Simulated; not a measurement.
# Al2Ag2, r2SCAN: a self-consistent calculation at fixed positions

Program: an electronic-structure code (development build), plane waves with its own PAW datasets. The cell matches entry 1546733 of the Crystallography Open Database, at 1.040 times its volume per atom.

## Input

Lengths are in Å, energies in eV and positions fractional. Keys for the starting density, mixing and convergence are left out.

```yaml
crystal:
  lattice:
    - [3.015045, 0.0, 0.0]
    - [-1.507523, 2.611119, 0.0]
    - [-1.507523, 0.870373, 9.080592]
  atoms:
    - { symbol: Al, position: [0.37457, 0.62543, 0.12371] }
    - { symbol: Al, position: [0.62543, 0.37457, 0.87629] }
    - { symbol: Ag, position: [0.8782, 0.1218, 0.6346] }
    - { symbol: Ag, position: [0.1218, 0.8782, 0.3654] }
kpoints:
  mp_grid: { grid: [7, 7, 2], shift: [0.5, 0.5, 0.5] }
magnetization:
  spin_polarized: false
scf:
  occupations: { method: fermi_dirac }
  lower_state_search: "off"
hamiltonian:
  pseudopotentials: { kind: paw }
  xc: r2scan
basis:
  ecutwfc: 500
```

## Result

- Free energy: -16288.6899 eV per cell, -4072.1725 eV per atom (its zero depends on the PAW datasets)
- Energy extrapolated to zero smearing: -16288.6615 eV per cell
- Valence electrons: 44
- k-points at the start of the run: 28
- Spin: not polarised

Electrons near each atom are the smooth valence density's integral over a sphere (radii in Å: Al 1.40, Ag 1.40). The spheres may overlap, only waves up to 11 Å⁻¹ are summed, and the values aren't ionic charges.

| Atom | Electrons |
|---|---|
| Al 1 | 1.99 |
| Al 2 | 1.99 |
| Ag 3 | 18.08 |
| Ag 4 | 18.08 |

Long-wave Fourier components of the smooth valence density, as its integral over the cell times exp(-iG·r), in electrons:

| h k l | d, Å | Re | Im |
|---|---|---|---|
| 0 0 1 | 9.081 | -20.4 | 0.00 |
| 0 0 2 | 4.540 | -3.73 | 0.00 |
| 0 0 3 | 3.027 | 20.3 | 0.00 |
| 0 1 0 | 2.599 | 16.0 | 0.00 |
| 1 -1 -1 | 2.599 | 16.0 | 0.00 |
| 1 0 0 | 2.599 | 16.0 | 0.00 |
| 1 -1 0 | 2.564 | 0.91 | 0.00 |
| 0 1 1 | 2.564 | 0.92 | 0.00 |
| 1 0 -1 | 2.564 | 0.92 | 0.00 |
| 1 -1 -2 | 2.438 | -21.1 | 0.00 |
| 0 1 -1 | 2.438 | -21.1 | 0.00 |
| 1 0 1 | 2.438 | -21.1 | 0.00 |
| 0 1 2 | 2.355 | -15.8 | 0.00 |
| 1 0 -2 | 2.355 | -15.8 | 0.00 |

This state isn't known to be the ground state.
